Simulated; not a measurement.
# F5Bi, PBE: a self-consistent calculation at fixed positions

Program: an electronic-structure code (development build), plane waves with its own PAW datasets. The cell is strained, with displaced atoms. It was generated, and needn't be a real material.

## Input

Lengths are in Å, energies in eV and positions fractional. Keys for the starting density, mixing and convergence are left out.

```yaml
crystal:
  lattice:
    - [0.010268, -0.015166, 4.189993]
    - [3.279657, -3.199118, 2.114787]
    - [3.330668, 3.260397, -2.098808]
  atoms:
    - { symbol: F, position: [0.1154, 0.150183, 0.383179] }
    - { symbol: F, position: [0.281014, 0.617055, 0.176284] }
    - { symbol: F, position: [0.884416, 0.823094, 0.618661] }
    - { symbol: F, position: [0.751407, 0.334368, 0.822108] }
    - { symbol: Bi, position: [0.018484, 0.966783, 0.990446] }
    - { symbol: F, position: [0.484533, 0.016604, 0.014514] }
kpoints:
  mp_grid: { grid: [5, 4, 4], shift: [0.0, 0.0, 0.5] }
magnetization:
  spin_polarized: false
scf:
  occupations: { method: fermi_dirac }
  lower_state_search: "off"
hamiltonian:
  pseudopotentials: { kind: paw }
  xc: pbe
basis:
  ecutwfc: 420
```

## Result

- Free energy: -16433.8791 eV per cell, -2738.9799 eV per atom (its zero depends on the PAW datasets)
- Energy extrapolated to zero smearing: -16433.8791 eV per cell
- Valence electrons: 50
- k-points at the start of the run: 40
- Spin: not polarised

Electrons near each atom are the smooth valence density's integral over a sphere (radii in Å: F 0.96, Bi 1.40). The spheres may overlap, only waves up to 11 Å⁻¹ are summed, and the values aren't ionic charges.

| Atom | Electrons |
|---|---|
| F 1 | 6.66 |
| F 2 | 6.78 |
| F 3 | 6.74 |
| F 4 | 6.76 |
| Bi 5 | 13.92 |
| F 6 | 6.76 |

Long-wave Fourier components of the smooth valence density, as the integral over the cell of the density times exp(-iG·r), in electrons:

| h k l | d, Å | Re | Im |
|---|---|---|---|
| 0 0 1 | 4.658 | 13.1 | 0.11 |
| 0 1 0 | 4.571 | 15.3 | 0.78 |
| 1 1 0 | 3.547 | 10.7 | 1.16 |
| 1 0 -1 | 3.531 | 11.7 | -3.72 |
| 1 1 -1 | 3.524 | 10.9 | 0.58 |
| 1 0 0 | 3.501 | 10.7 | -1.49 |
| 0 1 1 | 3.305 | 7.45 | 1.00 |
| 0 1 -1 | 3.222 | 5.11 | -0.26 |
| 1 1 1 | 2.421 | 4.34 | 1.43 |
| 1 0 -2 | 2.418 | 3.58 | -3.71 |
| 1 2 0 | 2.403 | -16.5 | -0.99 |
| 1 1 -2 | 2.399 | -16.9 | -2.26 |
| 1 0 1 | 2.389 | -16.9 | 0.53 |
| 1 -1 -1 | 2.386 | -16.0 | -0.68 |

This state isn't known to be the ground state.
